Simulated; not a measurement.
# Ag2P2O6, PBE: a self-consistent calculation at fixed positions

Program: an electronic-structure code (development build), plane waves with its own PAW datasets. The cell is a known structure type with other elements put in, at an estimated volume. It was generated, and needn't be a real material.

## Input

Lengths are in Å, energies in eV and positions fractional. Keys for the starting density, mixing and convergence are left out.

```yaml
crystal:
  lattice:
    - [5.318902, 0.0, 0.0]
    - [-2.659451, 4.606307, 0.0]
    - [0.0, -3.070867, 5.722588]
  atoms:
    - { symbol: Ag, position: [0.0, 0.0, 0.0] }
    - { symbol: Ag, position: [0.5, 0.0, 0.5] }
    - { symbol: P, position: [0.25, 0.5, 0.75] }
    - { symbol: P, position: [0.75, 0.5, 0.25] }
    - { symbol: O, position: [0.5181, 0.5, 0.75] }
    - { symbol: O, position: [0.25, 0.7681, 0.75] }
    - { symbol: O, position: [0.9819, 0.2319, 0.75] }
    - { symbol: O, position: [0.4819, 0.5, 0.25] }
    - { symbol: O, position: [0.75, 0.2319, 0.25] }
    - { symbol: O, position: [0.0181, 0.7681, 0.25] }
kpoints:
  mp_grid: { grid: [4, 5, 3], shift: [0.0, 0.5, 0.0] }
magnetization:
  spin_polarized: false
scf:
  occupations: { method: gaussian, width: 0.0108 }
  lower_state_search: "off"
hamiltonian:
  pseudopotentials: { kind: paw }
  xc: pbe
basis:
  ecutwfc: 420
```

## Result

- Free energy: -20094.0037 eV per cell, -2009.4004 eV per atom (its zero depends on the PAW datasets)
- Energy extrapolated to zero smearing: -20094.0037 eV per cell
- Valence electrons: 84
- k-points at the start of the run: 31
- Spin: not polarised

Electrons near each atom are the smooth valence density's integral over a sphere (radii in Å: Ag 1.40, P 1.39, O 0.95). The spheres may overlap, only waves up to 11 Å⁻¹ are summed, and the values aren't ionic charges.

| Atom | Electrons |
|---|---|
| Ag 1 | 17.88 |
| Ag 2 | 17.88 |
| P 3 | 10.10 |
| P 4 | 10.10 |
| O 5 | 5.95 |
| O 6 | 5.95 |
| O 7 | 5.95 |
| O 8 | 5.95 |
| O 9 | 5.95 |
| O 10 | 5.95 |

Long-wave Fourier components of the smooth valence density, as its integral over the cell times exp(-iG·r), in electrons:

| h k l | d, Å | Re | Im |
|---|---|---|---|
| 0 1 0 | 4.059 | 17.0 | 0.00 |
| 1 0 -1 | 4.059 | 17.0 | 0.00 |
| 1 -1 1 | 4.059 | 17.0 | 0.00 |
| 0 1 -2 | 3.140 | 36.8 | 0.00 |
| 1 0 1 | 3.140 | 36.8 | 0.00 |
| 1 -1 -1 | 3.140 | 36.8 | 0.00 |
| 0 0 2 | 2.861 | -4.73 | 0.00 |
| 1 1 -1 | 2.659 | 15.4 | 0.00 |
| 1 -2 1 | 2.659 | 15.4 | 0.00 |
| 2 -1 0 | 2.659 | 15.4 | 0.00 |
| 1 1 0 | 2.412 | 16.7 | 0.00 |
| 1 1 -2 | 2.412 | -16.7 | 0.00 |
| 1 -2 0 | 2.412 | -16.7 | 0.00 |
| 1 -2 2 | 2.412 | 16.7 | 0.00 |

This state isn't known to be the ground state.
